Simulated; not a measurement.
# Fe4C4O12, PBE +U: a self-consistent calculation at fixed positions

Program: an electronic-structure code (development build), plane waves with its own PAW datasets. The cell matches entry 9015056 of the Crystallography Open Database, at 0.963 times its volume per atom.

## Input

Lengths are in Å, energies in eV and positions fractional. Keys for the starting density, mixing and convergence are left out.

```yaml
crystal:
  lattice:
    - [2.15022825, 1.24143465, 4.12764825]
    - [-4.30045649, 2.4828693, 8.2552965]
    - [0.0, -2.4828693, 4.12764825]
  atoms:
    - { symbol: Fe, position: [0.0, 0.0, 0.0] }
    - { symbol: Fe, position: [0.0, 0.5, 0.0] }
    - { symbol: Fe, position: [0.5, 0.25, 0.5] }
    - { symbol: Fe, position: [0.5, 0.75, 0.5] }
    - { symbol: C, position: [0.25, 0.125, 0.25] }
    - { symbol: C, position: [0.25, 0.625, 0.25] }
    - { symbol: C, position: [0.75, 0.375, 0.75] }
    - { symbol: C, position: [0.75, 0.875, 0.75] }
    - { symbol: O, position: [0.5398, 0.4801, 0.25] }
    - { symbol: O, position: [0.5398, 0.9801, 0.25] }
    - { symbol: O, position: [0.25, 0.2699, 0.9602] }
    - { symbol: O, position: [0.25, 0.7699, 0.9602] }
    - { symbol: O, position: [0.9602, 0.125, 0.5398] }
    - { symbol: O, position: [0.9602, 0.625, 0.5398] }
    - { symbol: O, position: [0.4602, 0.0199, 0.75] }
    - { symbol: O, position: [0.4602, 0.5199, 0.75] }
    - { symbol: O, position: [0.75, 0.2301, 0.0398] }
    - { symbol: O, position: [0.75, 0.7301, 0.0398] }
    - { symbol: O, position: [0.0398, 0.375, 0.4602] }
    - { symbol: O, position: [0.0398, 0.875, 0.4602] }
kpoints:
  mp_grid: { grid: [5, 3, 5], shift: [0.5, 0.5, 0.5] }
magnetization:
  spin_polarized: true
scf:
  occupations: { method: gaussian, width: 0.0721 }
hamiltonian:
  pseudopotentials: { kind: paw }
  xc: pbe
  hubbard:
    projectors: all-electron-ortho-atomic
    sites: [{ species: Fe, l: d, u_eff: 5.56 }]
basis:
  ecutwfc: 420
```

## Result

- Free energy: -25709.7405 eV per cell, -1285.4870 eV per atom (its zero depends on the PAW datasets)
- Energy extrapolated to zero smearing: -25709.7405 eV per cell
- Valence electrons: 152
- k-points at the start of the run: 24
- Spin: collinear, with every site's spin moment under 0.01 μB

Electrons near each atom are the smooth valence density's integral over a sphere (radii in Å: Fe 1.40, C 1.06, O 0.95). The spheres may overlap, only waves up to 11 Å⁻¹ are summed, and the values aren't ionic charges.

| Atom | Electrons |
|---|---|
| Fe 1 | 17.84 |
| Fe 2 | 17.84 |
| Fe 3 | 17.84 |
| Fe 4 | 17.84 |
| C 5 | 6.53 |
| C 6 | 6.53 |
| C 7 | 6.53 |
| C 8 | 6.53 |
| O 9 | 6.21 |
| O 10 | 6.21 |
| O 11 | 6.21 |
| O 12 | 6.21 |
| O 13 | 6.21 |
| O 14 | 6.21 |
| O 15 | 6.21 |
| O 16 | 6.21 |
| O 17 | 6.21 |
| O 18 | 6.21 |
| O 19 | 6.21 |
| O 20 | 6.21 |

Long-wave Fourier components of the smooth valence density, as its integral over the cell times exp(-iG·r), in electrons:

| h k l | d, Å | Re | Im |
|---|---|---|---|
| 1 0 1 | 3.191 | 29.4 | 0.00 |
| 1 2 0 | 3.191 | 29.4 | 0.00 |
| 0 2 1 | 3.191 | 29.4 | 0.00 |
| 1 4 1 | 2.381 | 53.0 | 0.00 |
| 1 2 2 | 2.381 | 53.0 | 0.00 |
| 2 2 1 | 2.381 | 53.0 | 0.00 |
| 0 2 -1 | 2.150 | 23.0 | 0.00 |
| 1 -2 0 | 2.150 | 23.0 | 0.00 |
| 1 0 -1 | 2.150 | 23.0 | 0.00 |
| 2 4 2 | 2.064 | -8.27 | 0.00 |
| 1 0 2 | 1.907 | 27.7 | 0.00 |
| 2 0 1 | 1.907 | -27.7 | 0.00 |
| 1 4 0 | 1.907 | -27.7 | 0.00 |
| 0 4 1 | 1.907 | 27.7 | 0.00 |

This state isn't known to be the ground state.
